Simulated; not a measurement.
# K3Br3, a composed functional: a self-consistent calculation at fixed positions

Program: an electronic-structure code (development build), plane waves with its own PAW datasets. The cell is strained, with displaced atoms. It was generated, and needn't be a real material.

## Input

Lengths are in Å, energies in eV and positions fractional. Keys for the starting density, mixing and convergence are left out.

```yaml
crystal:
  lattice:
    - [2.388958, 4.009143, 0.001835]
    - [-4.6182, -0.092224, -0.10423]
    - [0.286417, -0.159541, 12.660208]
  atoms:
    - { symbol: K, position: [0.004968, 0.065894, 0.415074] }
    - { symbol: K, position: [0.070517, 0.027216, 0.772016] }
    - { symbol: K, position: [0.994227, 0.037268, 0.11593] }
    - { symbol: Br, position: [0.709948, 0.33173, 0.588129] }
    - { symbol: Br, position: [0.689841, 0.309378, 0.931527] }
    - { symbol: Br, position: [0.672507, 0.313635, 0.268916] }
kpoints:
  mp_grid: { grid: [5, 5, 2], shift: [0.5, 0.5, 0.5] }
magnetization:
  spin_polarized: false
scf:
  occupations: { method: fermi_dirac, width: 0.1199 }
  lower_state_search: "off"
hamiltonian:
  pseudopotentials: { kind: paw }
  xc: { exchange: rpbe, correlation: lyp }
basis:
  ecutwfc: 420
```

## Result

- Free energy: -13008.5433 eV per cell, -2168.0906 eV per atom (its zero depends on the PAW datasets)
- Energy extrapolated to zero smearing: -13008.5433 eV per cell
- Valence electrons: 48
- k-points at the start of the run: 25
- Spin: not polarised

Electrons near each atom are the smooth valence density's integral over a sphere (radii in Å: K 1.40, Br 1.40). The spheres may overlap, only waves up to 11 Å⁻¹ are summed, and the values aren't ionic charges.

| Atom | Electrons |
|---|---|
| K 1 | 7.83 |
| K 2 | 7.81 |
| K 3 | 7.82 |
| Br 4 | 6.09 |
| Br 5 | 6.10 |
| Br 6 | 6.14 |

Long-wave Fourier components of the smooth valence density, as its integral over the cell times exp(-iG·r), in electrons:

| h k l | d, Å | Re | Im |
|---|---|---|---|
| 0 0 1 | 12.647 | -0.24 | -1.85 |
| 0 0 2 | 6.324 | -1.92 | 1.73 |
| 0 0 3 | 4.216 | -2.72 | -3.91 |
| 1 -1 0 | 4.058 | 8.54 | -7.33 |
| 1 0 0 | 3.960 | 13.2 | 9.54 |
| 0 1 0 | 3.916 | 12.3 | -16.7 |
| 1 -1 1 | 3.895 | 3.77 | -1.94 |
| 1 -1 -1 | 3.834 | -2.90 | 0.48 |
| 1 0 -1 | 3.808 | -2.78 | 0.57 |
| 0 1 -1 | 3.797 | 2.44 | 1.85 |
| 1 0 1 | 3.750 | 2.30 | -1.30 |
| 0 1 1 | 3.687 | -0.46 | -0.02 |
| 1 -1 2 | 3.458 | -2.41 | 3.14 |
| 0 1 -2 | 3.410 | -3.98 | -1.51 |

This state isn't known to be the ground state.
